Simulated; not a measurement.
# BaAlGeH, r2SCAN: a self-consistent calculation at fixed positions

Program: an electronic-structure code (development build), plane waves with its own PAW datasets. The cell is strained, with displaced atoms. It was generated, and needn't be a real material.

## Input

Lengths are in Å, energies in eV and positions fractional. Keys for the starting density, mixing and convergence are left out.

```yaml
crystal:
  lattice:
    - [2.105373, 3.878944, -0.031742]
    - [-2.181662, 3.92299, 0.121748]
    - [-0.184268, 0.062385, 5.383929]
  atoms:
    - { symbol: Ba, position: [0.999223, 0.053896, 0.998943] }
    - { symbol: Al, position: [0.65277, 0.690396, 0.526126] }
    - { symbol: Ge, position: [0.345661, 0.325954, 0.449294] }
    - { symbol: H, position: [0.703188, 0.653922, 0.87591] }
kpoints:
  mp_grid: { grid: [5, 5, 4], shift: [0.5, 0.5, 0.5] }
magnetization:
  spin_polarized: false
scf:
  occupations: { method: fermi_dirac }
hamiltonian:
  pseudopotentials: { kind: paw }
  xc: r2scan
basis:
  ecutwfc: 500
```

## Result

- Free energy: -10825.9141 eV per cell, -2706.4785 eV per atom (its zero depends on the PAW datasets)
- Energy extrapolated to zero smearing: -10825.9138 eV per cell
- Valence electrons: 28
- k-points at the start of the run: 50
- Spin: not polarised

Electrons near each atom are the smooth valence density's integral over a sphere (radii in Å: Ba 1.40, Al 1.40, Ge 1.40, H 0.66). The spheres may overlap, only waves up to 11 Å⁻¹ are summed, and the values aren't ionic charges.

| Atom | Electrons |
|---|---|
| Ba 1 | 7.38 |
| Al 2 | 2.06 |
| Ge 3 | 13.04 |
| H 4 | 0.68 |

Long-wave Fourier components of the smooth valence density, as its integral over the cell times exp(-iG·r), in electrons:

| h k l | d, Å | Re | Im |
|---|---|---|---|
| 0 0 1 | 5.373 | -6.03 | -2.88 |
| 1 1 0 | 3.900 | -1.69 | 6.62 |
| 0 1 0 | 3.781 | -1.39 | -9.77 |
| 1 0 0 | 3.722 | -2.23 | -7.38 |
| 0 1 1 | 3.203 | 4.54 | 8.31 |
| 1 1 1 | 3.190 | 11.5 | -8.51 |
| 1 0 -1 | 3.134 | 12.4 | 6.34 |
| 1 1 -1 | 3.123 | 4.60 | -10.6 |
| 0 1 -1 | 2.992 | 10.5 | 6.01 |
| 1 0 1 | 2.990 | 5.58 | 9.27 |
| 0 0 2 | 2.686 | 10.1 | 6.04 |
| 0 1 2 | 2.269 | 2.40 | -8.72 |
| 1 2 0 | 2.241 | 9.65 | -0.89 |
| 1 1 2 | 2.236 | -5.10 | 2.46 |

This state isn't known to be the ground state.
